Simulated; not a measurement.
# F6In2, PBE with spin-orbit coupling: a self-consistent calculation at fixed positions

Program: an electronic-structure code (development build), plane waves with its own PAW datasets. The cell matches entry 1528562 of the Crystallography Open Database, at 1.006 times its volume per atom.

## Input

Lengths are in Å, energies in eV and positions fractional. Keys for the starting density, mixing and convergence are left out.

```yaml
crystal:
  lattice:
    - [1.432074, -4.480528, 0.0]
    - [0.0, 2.469122, -4.003671]
    - [6.293077, 4.480528, 0.0]
  atoms:
    - { symbol: F, position: [0.8333, 0.75, 0.75] }
    - { symbol: F, position: [0.25, 0.3333, 0.75] }
    - { symbol: F, position: [0.6667, 0.1667, 0.75] }
    - { symbol: F, position: [0.1667, 0.25, 0.25] }
    - { symbol: F, position: [0.75, 0.6667, 0.25] }
    - { symbol: F, position: [0.3333, 0.8333, 0.25] }
    - { symbol: In, position: [0.0, 0.0, 0.0] }
    - { symbol: In, position: [0.5, 0.5, 0.5] }
kpoints:
  mp_grid: { grid: [5, 5, 3], shift: [0.5, 0.5, 0.0] }
magnetization:
  noncollinear: true
  spin_orbit: true
scf:
  occupations: { method: fermi_dirac }
hamiltonian:
  pseudopotentials: { kind: paw_fr }
  xc: pbe
basis:
  ecutwfc: 420
```

## Result

- Free energy: -16047.0094 eV per cell, -2005.8762 eV per atom (its zero depends on the PAW datasets)
- Energy extrapolated to zero smearing: -16046.9884 eV per cell
- Valence electrons: 68
- k-points at the start of the run: 24
- Spin: spinor wavefunctions, with every site's spin moment under 0.01 μB

Electrons near each atom are the smooth valence density's integral over a sphere (radii in Å: F 0.96, In 1.40). The spheres may overlap, only waves up to 11 Å⁻¹ are summed, and the values aren't ionic charges.

| Atom | Electrons |
|---|---|
| F 1 | 6.63 |
| F 2 | 6.63 |
| F 3 | 6.63 |
| F 4 | 6.63 |
| F 5 | 6.63 |
| F 6 | 6.63 |
| In 7 | 10.97 |
| In 8 | 10.97 |

Long-wave Fourier components of the smooth valence density, as its integral over the cell times exp(-iG·r), in electrons:

| h k l | d, Å | Re | Im |
|---|---|---|---|
| 0 1 1 | 3.814 | 26.4 | 0.00 |
| 1 0 -1 | 3.814 | 26.4 | 0.00 |
| 1 -1 0 | 3.814 | 26.4 | 0.00 |
| 0 0 2 | 3.616 | -19.4 | 0.00 |
| 0 1 -1 | 3.257 | 7.41 | 0.00 |
| 1 0 1 | 3.257 | 7.41 | 0.00 |
| 1 -1 -2 | 3.257 | 7.41 | 0.00 |
| 1 -2 -1 | 2.352 | 0.60 | 0.00 |
| 1 1 0 | 2.352 | 0.60 | 0.00 |
| 2 -1 -1 | 2.352 | 0.60 | 0.00 |
| 0 1 3 | 2.257 | 4.97 | 0.00 |
| 1 0 -3 | 2.257 | 4.97 | 0.00 |
| 1 -1 2 | 2.257 | 4.97 | 0.00 |
| 1 -2 0 | 2.237 | -16.5 | 0.00 |

This state isn't known to be the ground state.
